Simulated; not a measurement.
# SeClS3Cu3, PBE: a self-consistent calculation at fixed positions

Program: an electronic-structure code (development build), plane waves with its own PAW datasets. The cell is a known structure type with other elements put in, then strained and with its atoms displaced. It was generated, and needn't be a real material.

## Input

Lengths are in Å, energies in eV and positions fractional. Keys for the starting density, mixing and convergence are left out.

```yaml
crystal:
  lattice:
    - [3.659772, 1.96364, 3.488016]
    - [-3.824108, 2.073537, 3.595115]
    - [0.013006, -4.086613, 3.571865]
  atoms:
    - { symbol: Se, position: [0.255034, 0.257757, 0.20881] }
    - { symbol: Cl, position: [0.624427, 0.605441, 0.550417] }
    - { symbol: S, position: [0.940073, 0.45535, 0.000529] }
    - { symbol: S, position: [0.948487, 0.973799, 0.451643] }
    - { symbol: S, position: [0.506902, 0.979181, 0.941176] }
    - { symbol: Cu, position: [0.770334, 0.208391, 0.711841] }
    - { symbol: Cu, position: [0.737967, 0.767805, 0.168051] }
    - { symbol: Cu, position: [0.158359, 0.806571, 0.726724] }
kpoints:
  mp_grid: { grid: [4, 3, 4], shift: [0.0, 0.5, 0.0] }
magnetization:
  spin_polarized: false
scf:
  occupations: { method: fermi_dirac }
  lower_state_search: "off"
hamiltonian:
  pseudopotentials: { kind: paw }
  xc: pbe
basis:
  ecutwfc: 420
```

## Result

- Free energy: -29130.4381 eV per cell, -3641.3048 eV per atom (its zero depends on the PAW datasets)
- Energy extrapolated to zero smearing: -29130.4218 eV per cell
- Valence electrons: 98
- k-points at the start of the run: 26
- Spin: not polarised

Electrons near each atom are the smooth valence density's integral over a sphere (radii in Å: Se 1.40, Cl 1.28, S 1.32, Cu 1.40). The spheres may overlap, only waves up to 11 Å⁻¹ are summed, and the values aren't ionic charges.

| Atom | Electrons |
|---|---|
| Se 1 | 14.83 |
| Cl 2 | 6.30 |
| S 3 | 5.33 |
| S 4 | 5.50 |
| S 5 | 5.50 |
| Cu 6 | 18.84 |
| Cu 7 | 19.03 |
| Cu 8 | 18.48 |

Long-wave Fourier components of the smooth valence density, as its integral over the cell times exp(-iG·r), in electrons:

| h k l | d, Å | Re | Im |
|---|---|---|---|
| 0 1 0 | 5.575 | 12.1 | 6.44 |
| 1 0 0 | 5.349 | 9.92 | 13.4 |
| 0 0 1 | 5.319 | 4.54 | 7.51 |
| 0 1 1 | 4.125 | -0.04 | 10.0 |
| 1 0 1 | 4.072 | -3.66 | 8.86 |
| 1 1 0 | 3.992 | 0.49 | 1.76 |
| 1 -1 0 | 3.740 | 4.54 | -3.25 |
| 0 1 -1 | 3.621 | -2.39 | -5.09 |
| 1 1 1 | 3.550 | -27.7 | 52.7 |
| 1 0 -1 | 3.529 | -1.85 | -8.24 |
| 1 -1 1 | 3.077 | 12.2 | -43.6 |
| 1 -1 -1 | 3.042 | -5.47 | 47.4 |
| 1 1 -1 | 2.925 | -19.7 | -49.0 |
| 0 2 0 | 2.788 | -39.7 | 5.67 |

This state isn't known to be the ground state.
